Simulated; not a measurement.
# DyPb3, PBE with spin-orbit coupling: a self-consistent calculation at fixed positions

Program: an electronic-structure code (development build), plane waves with its own PAW datasets. The cell matches entry 1524912 of the Crystallography Open Database, at 1.032 times its volume per atom.

## Input

Lengths are in Å, energies in eV and positions fractional. Keys for the starting density, mixing and convergence are left out.

```yaml
crystal:
  lattice:
    - [4.85753777, 0.0, 0.0]
    - [0.0, 4.85753777, 0.0]
    - [0.0, 0.0, 4.85753777]
  atoms:
    - { symbol: Dy, position: [0.0, 0.0, 0.0], spin: 5, spin_axis: [0.31538, 0.8918, 0.3244] }
    - { symbol: Pb, position: [0.0, 0.5, 0.5] }
    - { symbol: Pb, position: [0.5, 0.0, 0.5] }
    - { symbol: Pb, position: [0.5, 0.5, 0.0] }
kpoints:
  mp_grid: { grid: [4, 4, 4], shift: [0.0, 0.0, 0.0] }
magnetization:
  noncollinear: true
  spin_orbit: true
scf:
  occupations: { method: fermi_dirac }
hamiltonian:
  pseudopotentials: { kind: paw_fr }
  xc: pbe
basis:
  ecutwfc: 420
```

## Result

- Free energy: -46454.3023 eV per cell, -11613.5756 eV per atom (its zero depends on the PAW datasets)
- Energy extrapolated to zero smearing: -46454.2288 eV per cell
- Valence electrons: 62
- k-points at the start of the run: 36
- Spin: spinor wavefunctions
- Total spin moment of the cell: about (0.8, 3.3, 2.8) μB

Electrons near each atom are the smooth valence density's integral over a sphere (radii in Å: Dy 1.40, Pb 1.40). The spheres may overlap, only waves up to 11 Å⁻¹ are summed, and the values aren't ionic charges. The spin moments are the program's own, under a smooth weight round each atom that overlaps its neighbours', so an atom can show some of a neighbour's spin and they needn't add up to the total.

| Atom | Electrons | Spin moment (x, y, z), μB |
|---|---|---|
| Dy 1 | 17.75 | 0.82, 3.21, 2.65 |
| Pb 2 | 12.09 | 0.00, 0.00, 0.00 |
| Pb 3 | 12.09 | 0.00, 0.00, 0.00 |
| Pb 4 | 12.09 | 0.00, 0.00, 0.00 |

Long-wave Fourier components of the smooth valence density, as its integral over the cell times exp(-iG·r), in electrons:

| h k l | d, Å | Re | Im |
|---|---|---|---|
| 0 0 1 | 4.857 | 5.46 | 0.00 |
| 0 1 0 | 4.857 | 5.46 | 0.00 |
| 1 0 0 | 4.857 | 5.46 | 0.00 |
| 0 1 1 | 3.435 | 5.14 | 0.00 |
| 0 1 -1 | 3.435 | 5.14 | 0.00 |
| 1 0 1 | 3.435 | 5.14 | 0.00 |
| 1 0 -1 | 3.435 | 5.14 | 0.00 |
| 1 1 0 | 3.435 | 5.14 | 0.00 |
| 1 -1 0 | 3.435 | 5.14 | 0.00 |
| 1 1 1 | 2.804 | 32.8 | 0.00 |
| 1 1 -1 | 2.804 | 32.8 | 0.00 |
| 1 -1 1 | 2.804 | 32.8 | 0.00 |
| 1 -1 -1 | 2.804 | 32.8 | 0.00 |
| 0 0 2 | 2.429 | 28.0 | 0.00 |

This state isn't known to be the ground state. An open f shell has many self-consistent states, and a run often ends in a higher one.
